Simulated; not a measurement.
# SnCo2Nb, PBE: a self-consistent calculation at fixed positions

Program: an electronic-structure code (development build), plane waves with its own PAW datasets. The cell is strained, with displaced atoms. It was generated, and needn't be a real material.

## Input

Lengths are in Å, energies in eV and positions fractional. Keys for the starting density, mixing and convergence are left out.

```yaml
crystal:
  lattice:
    - [0.012244, 3.150912, 3.087769]
    - [3.157367, -0.012337, 3.112351]
    - [3.149335, 3.167462, -0.004305]
  atoms:
    - { symbol: Sn, position: [0.484804, 0.528946, 0.499774] }
    - { symbol: Co, position: [0.268615, 0.238479, 0.231835] }
    - { symbol: Co, position: [0.766561, 0.71524, 0.782265] }
    - { symbol: Nb, position: [0.952412, 0.036937, 0.02383] }
kpoints:
  mp_grid: { grid: [5, 5, 5], shift: [0.0, 0.0, 0.0] }
magnetization:
  spin_polarized: false
scf:
  occupations: { method: fermi_dirac }
  lower_state_search: "off"
hamiltonian:
  pseudopotentials: { kind: paw }
  xc: pbe
basis:
  ecutwfc: 420
```

## Result

- Free energy: -20828.9590 eV per cell, -5207.2398 eV per atom (its zero depends on the PAW datasets)
- Energy extrapolated to zero smearing: -20828.8734 eV per cell
- Valence electrons: 61
- k-points at the start of the run: 63
- Spin: not polarised

Electrons near each atom are the smooth valence density's integral over a sphere (radii in Å: Sn 1.40, Co 1.39, Nb 1.40). The spheres may overlap, only waves up to 11 Å⁻¹ are summed, and the values aren't ionic charges.

| Atom | Electrons |
|---|---|
| Sn 1 | 12.48 |
| Co 2 | 16.85 |
| Co 3 | 16.85 |
| Nb 4 | 11.32 |

Long-wave Fourier components of the smooth valence density, as its integral over the cell times exp(-iG·r), in electrons:

| h k l | d, Å | Re | Im |
|---|---|---|---|
| 0 1 0 | 3.641 | -3.37 | -0.48 |
| 0 0 1 | 3.628 | 2.97 | -1.43 |
| 1 1 1 | 3.622 | -3.48 | 0.14 |
| 1 0 0 | 3.603 | -1.81 | 1.53 |
| 1 0 1 | 3.165 | -9.81 | 5.92 |
| 0 1 1 | 3.147 | -10.7 | -6.88 |
| 1 1 0 | 3.102 | -10.3 | -1.15 |
| 1 1 2 | 2.233 | 30.6 | -2.62 |
| 1 -1 0 | 2.230 | 29.7 | -1.43 |
| 0 1 -1 | 2.226 | 30.3 | 2.40 |
| 1 2 1 | 2.216 | 30.5 | -0.08 |
| 2 1 1 | 2.205 | 30.7 | -1.49 |
| 1 0 -1 | 2.202 | 30.2 | 1.08 |
| 1 -1 1 | 1.909 | 2.34 | -1.32 |

This state isn't known to be the ground state.
